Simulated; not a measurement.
# KAg2PS4, PBE: a self-consistent calculation at fixed positions

Program: an electronic-structure code (development build), plane waves with its own PAW datasets. The cell is strained, with displaced atoms. It was generated, and needn't be a real material.

## Input

Lengths are in Å, energies in eV and positions fractional. Keys for the starting density, mixing and convergence are left out.

```yaml
crystal:
  lattice:
    - [-3.222655, 3.24595, 4.044042]
    - [3.158692, -3.17809, 3.936781]
    - [3.233557, 3.188992, -3.988826]
  atoms:
    - { symbol: K, position: [0.508062, 0.484398, 0.012445] }
    - { symbol: Ag, position: [0.782279, 0.282126, 0.532708] }
    - { symbol: Ag, position: [0.272572, 0.822973, 0.554191] }
    - { symbol: P, position: [0.986083, 0.970934, 0.963866] }
    - { symbol: S, position: [0.394466, 0.298675, 0.393469] }
    - { symbol: S, position: [0.693881, 0.043361, 0.037136] }
    - { symbol: S, position: [0.940115, 0.899612, 0.598126] }
    - { symbol: S, position: [0.078367, 0.755573, 0.050703] }
kpoints:
  mp_grid: { grid: [4, 4, 4], shift: [0.0, 0.5, 0.5] }
magnetization:
  spin_polarized: false
scf:
  occupations: { method: fermi_dirac, width: 0.0394 }
  lower_state_search: "off"
hamiltonian:
  pseudopotentials: { kind: paw }
  xc: pbe
basis:
  ecutwfc: 420
```

## Result

- Free energy: -21081.5785 eV per cell, -2635.1973 eV per atom (its zero depends on the PAW datasets)
- Energy extrapolated to zero smearing: -21081.5785 eV per cell
- Valence electrons: 76
- k-points at the start of the run: 32
- Spin: not polarised

Electrons near each atom are the smooth valence density's integral over a sphere (radii in Å: K 1.40, Ag 1.40, P 1.39, S 1.32). The spheres may overlap, only waves up to 11 Å⁻¹ are summed, and the values aren't ionic charges.

| Atom | Electrons |
|---|---|
| K 1 | 7.89 |
| Ag 2 | 18.26 |
| Ag 3 | 18.18 |
| P 4 | 6.31 |
| S 5 | 5.50 |
| S 6 | 5.56 |
| S 7 | 5.76 |
| S 8 | 6.08 |

Long-wave Fourier components of the smooth valence density, as the integral over the cell of the density times exp(-iG·r), in electrons:

| h k l | d, Å | Re | Im |
|---|---|---|---|
| 1 0 0 | 5.051 | 0.25 | 1.44 |
| 1 0 -1 | 5.028 | -2.80 | -1.77 |
| 0 1 -1 | 4.967 | 0.12 | 1.18 |
| 0 1 0 | 4.949 | 6.89 | 0.15 |
| 0 0 1 | 4.543 | -19.1 | 6.11 |
| 1 -1 0 | 4.526 | -17.5 | -9.99 |
| 1 1 -1 | 3.990 | -21.4 | 7.56 |
| 1 -1 1 | 3.217 | 25.3 | -1.45 |
| 1 -1 -1 | 3.196 | 24.2 | 10.5 |
| 2 0 -1 | 3.029 | 29.8 | -10.1 |
| 1 1 0 | 2.998 | 30.3 | -1.76 |
| 1 1 -2 | 2.997 | 30.6 | 10.3 |
| 0 2 -1 | 2.959 | 30.4 | -13.9 |
| 2 -1 0 | 2.720 | -10.7 | -2.23 |

This state isn't known to be the ground state.
